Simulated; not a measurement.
# PF, revPBE0: a self-consistent calculation at fixed positions

Program: an electronic-structure code (development build), plane waves with its own PAW datasets. The system is an isolated atom, molecule or cluster in a periodic box.

## Input

Lengths are in Å, energies in eV and positions fractional. Keys for the starting density, mixing and convergence are left out.

```yaml
crystal:
  lattice:
    - [10.952483, 0.0, 0.0]
    - [0.0, 9.980512, 0.0]
    - [0.0, 0.0, 10.854972]
  atoms:
    - { symbol: P, position: [0.556779002, 0.483503914, 0.442149832], spin: 1.0 }
    - { symbol: F, position: [0.443220998, 0.516496086, 0.557850168], spin: 1.0 }
kpoints:
  mp_grid: { grid: [1, 1, 1], shift: [0, 0, 0] }
magnetization:
  spin_polarized: true
scf:
  occupations: { method: fermi_dirac }
hamiltonian:
  pseudopotentials: { kind: paw }
  xc: revpbe0
basis:
  ecutwfc: 420
```

## Result

- Free energy: -1565.0281 eV per cell, -782.5140 eV per atom (its zero depends on the PAW datasets)
- Valence electrons: 12
- k-points at the start of the run: 1
- Spin: collinear
- Total spin moment of the cell: about 2.0 μB

Electrons near each atom are the smooth valence density's integral over a sphere (radii in Å: P 1.39, F 0.96). The spheres may overlap, only waves up to 11 Å⁻¹ are summed, and the values aren't ionic charges. The spin moments are the program's own, from other spheres that don't overlap.

| Atom | Electrons | Spin moment, μB |
|---|---|---|
| P 1 | 4.16 | 0.44 |
| F 2 | 6.68 | 0.10 |

Long-wave Fourier components of the smooth valence density, as its integral over the cell times exp(-iG·r), in electrons:

| h k l | d, Å | Re | Im |
|---|---|---|---|
| 1 0 0 | 10.953 | -10.7 | -0.93 |
| 0 0 1 | 10.855 | -10.7 | 0.95 |
| 0 1 0 | 9.980 | -11.3 | 0.28 |
| 1 0 1 | 7.710 | 10.9 | -0.02 |
| 1 0 -1 | 7.710 | 8.21 | 1.85 |
| 1 1 0 | 7.377 | 10.5 | 0.73 |
| 1 -1 0 | 7.377 | 9.71 | 1.28 |
| 0 1 1 | 7.347 | 9.67 | -1.30 |
| 0 1 -1 | 7.347 | 10.5 | 0.75 |
| 1 1 1 | 6.101 | -10.3 | 0.34 |
| 1 1 -1 | 6.101 | -8.46 | -1.76 |
| 1 -1 1 | 6.101 | -10.3 | -0.30 |
| 1 -1 -1 | 6.101 | -7.03 | -2.20 |
| 2 0 0 | 5.476 | 7.58 | 2.06 |

This state isn't known to be the ground state.
